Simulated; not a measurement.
# HgCu2Cl4, PBE: a self-consistent calculation at fixed positions

Program: an electronic-structure code (development build), plane waves with its own PAW datasets. The cell is a known structure type with other elements put in, then strained and with its atoms displaced. It was generated, and needn't be a real material.

## Input

Lengths are in Å, energies in eV and positions fractional. Keys for the starting density, mixing and convergence are left out.

```yaml
crystal:
  lattice:
    - [5.370982, 0.120166, 0.023514]
    - [0.120166, 5.217757, -0.104231]
    - [0.023726, -0.105174, 5.470049]
  atoms:
    - { symbol: Hg, position: [0.976517, 0.009828, 0.015627] }
    - { symbol: Cu, position: [0.988858, 0.516739, 0.455317], spin: 1, spin_axis: [0.16158, 0.69002, 0.70552] }
    - { symbol: Cu, position: [0.526586, 0.025432, 0.522529], spin: 1, spin_axis: [0.26307, 0.3829, 0.88554] }
    - { symbol: Cl, position: [0.268029, 0.24123, 0.272035] }
    - { symbol: Cl, position: [0.260926, 0.750742, 0.706591] }
    - { symbol: Cl, position: [0.724384, 0.763123, 0.314907] }
    - { symbol: Cl, position: [0.793563, 0.277435, 0.753264] }
kpoints:
  mp_grid: { grid: [4, 4, 4], shift: [0.0, 0.5, 0.0] }
magnetization:
  noncollinear: true
  spin_orbit: false
scf:
  occupations: { method: fermi_dirac }
hamiltonian:
  pseudopotentials: { kind: paw }
  xc: pbe
basis:
  ecutwfc: 420
```

## Result

- Free energy: -31383.8071 eV per cell, -4483.4010 eV per atom (its zero depends on the PAW datasets)
- Energy extrapolated to zero smearing: -31383.8056 eV per cell
- Valence electrons: 86
- k-points at the start of the run: 32
- Spin: spinor wavefunctions, with every site's spin moment under 0.01 μB

Electrons near each atom are the smooth valence density's integral over a sphere (radii in Å: Hg 1.40, Cu 1.40, Cl 1.28). The spheres may overlap, only waves up to 11 Å⁻¹ are summed, and the values aren't ionic charges.

| Atom | Electrons |
|---|---|
| Hg 1 | 18.70 |
| Cu 2 | 18.92 |
| Cu 3 | 19.01 |
| Cl 4 | 6.35 |
| Cl 5 | 6.28 |
| Cl 6 | 6.59 |
| Cl 7 | 6.40 |

Long-wave Fourier components of the smooth valence density, as its integral over the cell times exp(-iG·r), in electrons:

| h k l | d, Å | Re | Im |
|---|---|---|---|
| 0 0 1 | 5.467 | -21.3 | -3.69 |
| 1 0 0 | 5.367 | 16.5 | 6.27 |
| 0 1 0 | 5.211 | 16.4 | -1.84 |
| 1 0 1 | 3.849 | 15.0 | -7.33 |
| 0 1 -1 | 3.849 | 13.5 | -6.36 |
| 1 1 0 | 3.827 | -16.8 | 4.53 |
| 1 0 -1 | 3.811 | 15.2 | 4.53 |
| 0 1 1 | 3.700 | 14.1 | 1.39 |
| 1 -1 0 | 3.656 | -17.3 | 1.41 |
| 1 1 -1 | 3.168 | 40.9 | -19.1 |
| 1 1 1 | 3.103 | 43.2 | 10.7 |
| 1 -1 1 | 3.089 | 39.2 | -8.45 |
| 1 -1 -1 | 2.992 | 40.2 | 17.2 |
| 0 0 2 | 2.733 | 25.9 | 2.93 |

This state isn't known to be the ground state.
